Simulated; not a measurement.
# In3Tb, a composed functional: a self-consistent calculation at fixed positions

Program: an electronic-structure code (development build), plane waves with its own PAW datasets. The cell is a known structure type with other elements put in, then strained and with its atoms displaced. It was generated, and needn't be a real material.

## Input

Lengths are in Å, energies in eV and positions fractional. Keys for the starting density, mixing and convergence are left out.

```yaml
crystal:
  lattice:
    - [4.622619, -0.008121, -0.168901]
    - [-0.008121, 4.520253, -0.084614]
    - [-0.168901, -0.084614, 4.475353]
  atoms:
    - { symbol: In, position: [0.972924, 0.45791, 0.512488] }
    - { symbol: In, position: [0.518917, 0.032675, 0.459929] }
    - { symbol: In, position: [0.468898, 0.451651, 0.029906] }
    - { symbol: Tb, position: [0.9977, 0.953933, 0.000952] }
kpoints:
  mp_grid: { grid: [4, 4, 4], shift: [0.5, 0.0, 0.5] }
magnetization:
  spin_polarized: false
scf:
  occupations: { method: fermi_dirac, width: 0.0611 }
  lower_state_search: standard
hamiltonian:
  pseudopotentials: { kind: paw }
  xc: { exchange: r2scan, correlation: pbesol }
basis:
  ecutwfc: 500
```

## Result

- Free energy: -26826.4324 eV per cell, -6706.6081 eV per atom (its zero depends on the PAW datasets)
- Energy extrapolated to zero smearing: -26826.4081 eV per cell
- Valence electrons: 58
- k-points at the start of the run: 32
- Spin: not polarised

Electrons near each atom are the smooth valence density's integral over a sphere (radii in Å: In 1.40, Tb 1.40). The spheres may overlap, only waves up to 11 Å⁻¹ are summed, and the values aren't ionic charges.

| Atom | Electrons |
|---|---|
| In 1 | 11.57 |
| In 2 | 11.60 |
| In 3 | 11.58 |
| Tb 4 | 16.88 |

Long-wave Fourier components of the smooth valence density, as its integral over the cell times exp(-iG·r), in electrons:

| h k l | d, Å | Re | Im |
|---|---|---|---|
| 1 0 0 | 4.613 | 5.01 | 1.14 |
| 0 1 0 | 4.518 | 4.81 | -3.37 |
| 0 0 1 | 4.464 | 4.98 | -3.62 |
| 1 0 -1 | 3.334 | 4.47 | -7.88 |
| 0 1 -1 | 3.237 | 4.89 | 6.02 |
| 1 -1 0 | 3.237 | 3.64 | -4.11 |
| 1 1 0 | 3.219 | 3.71 | 6.65 |
| 0 1 1 | 3.117 | 3.42 | 3.45 |
| 1 0 1 | 3.095 | 3.91 | 0.35 |
| 1 1 -1 | 2.714 | 27.2 | 7.21 |
| 1 -1 -1 | 2.652 | 30.1 | -3.41 |
| 1 -1 1 | 2.590 | 28.6 | -3.68 |
| 1 1 1 | 2.518 | 27.7 | 6.59 |
| 2 0 0 | 2.307 | 25.3 | 3.04 |

This state isn't known to be the ground state.
